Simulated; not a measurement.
# Cm4Si8, PBE: a self-consistent calculation at fixed positions

Program: an electronic-structure code (development build), plane waves with its own PAW datasets. The cell matches entry 1536282 of the Crystallography Open Database, at 0.990 times its volume per atom.

## Input

Lengths are in Å, energies in eV and positions fractional. Keys for the starting density, mixing and convergence are left out.

```yaml
crystal:
  lattice:
    - [0.0, 3.94983424, 0.0]
    - [1.97491712, -1.97491712, 6.83720991]
    - [-3.94983424, 0.0, 13.67441983]
  atoms:
    - { symbol: Cm, position: [0.0, 0.0, 0.0] }
    - { symbol: Cm, position: [0.5, 0.0, 0.5] }
    - { symbol: Cm, position: [0.125, 0.25, 0.625] }
    - { symbol: Cm, position: [0.625, 0.25, 0.125] }
    - { symbol: Si, position: [0.2085, 0.417, 0.2085] }
    - { symbol: Si, position: [0.7085, 0.417, 0.7085] }
    - { symbol: Si, position: [0.3335, 0.667, 0.8335] }
    - { symbol: Si, position: [0.8335, 0.667, 0.3335] }
    - { symbol: Si, position: [0.4165, 0.833, 0.9165] }
    - { symbol: Si, position: [0.9165, 0.833, 0.4165] }
    - { symbol: Si, position: [0.2915, 0.583, 0.2915] }
    - { symbol: Si, position: [0.7915, 0.583, 0.7915] }
kpoints:
  mp_grid: { grid: [5, 5, 3], shift: [0.0, 0.5, 0.5] }
magnetization:
  spin_polarized: true
scf:
  occupations: { method: fermi_dirac }
hamiltonian:
  pseudopotentials: { kind: paw }
  xc: pbe
basis:
  ecutwfc: 420
```

## Result

- Free energy: -69869.7008 eV per cell, -5822.4751 eV per atom (its zero depends on the PAW datasets)
- Energy extrapolated to zero smearing: -69869.5782 eV per cell
- Valence electrons: 104
- k-points at the start of the run: 38 (the crystal's symmetry wasn't imposed)
- Spin: collinear
- Total spin moment of the cell: about 0.0 μB

Electrons near each atom are the smooth valence density's integral over a sphere (radii in Å: Cm 1.40, Si 1.40). The spheres may overlap, only waves up to 11 Å⁻¹ are summed, and the values aren't ionic charges. The spin moments are the program's own, from other spheres that don't overlap.

| Atom | Electrons | Spin moment, μB |
|---|---|---|
| Cm 1 | 15.53 | 6.45 |
| Cm 2 | 15.53 | -6.45 |
| Cm 3 | 15.53 | -6.45 |
| Cm 4 | 15.53 | 6.45 |
| Si 5 | 3.85 | -0.01 |
| Si 6 | 3.85 | 0.01 |
| Si 7 | 3.85 | 0.00 |
| Si 8 | 3.85 | 0.00 |
| Si 9 | 3.85 | -0.01 |
| Si 10 | 3.85 | 0.01 |
| Si 11 | 3.85 | 0.00 |
| Si 12 | 3.85 | 0.00 |

Long-wave Fourier components of the smooth valence density, as its integral over the cell times exp(-iG·r), in electrons:

| h k l | d, Å | Re | Im |
|---|---|---|---|
| 0 0 2 | 3.795 | 17.3 | -17.3 |
| 1 0 1 | 3.795 | 17.3 | 17.3 |
| 1 -1 -1 | 3.795 | 17.3 | -17.3 |
| 0 1 0 | 3.795 | 17.3 | -17.3 |
| 0 2 4 | 3.419 | 37.4 | 0.00 |
| 0 1 4 | 2.985 | 18.9 | 18.9 |
| 1 1 3 | 2.985 | 18.9 | -18.9 |
| 1 -2 -3 | 2.985 | 18.9 | 18.9 |
| 0 2 2 | 2.985 | 18.9 | 18.9 |
| 1 0 3 | 2.586 | 34.6 | 0.00 |
| 1 -1 -3 | 2.586 | 34.6 | 0.00 |
| 1 1 1 | 2.586 | 34.6 | 0.00 |
| 1 -2 -1 | 2.586 | 34.6 | 0.00 |
| 0 2 6 | 2.248 | 14.1 | -14.1 |

This state isn't known to be the ground state. An open f shell has many self-consistent states, and a run often ends in a higher one.
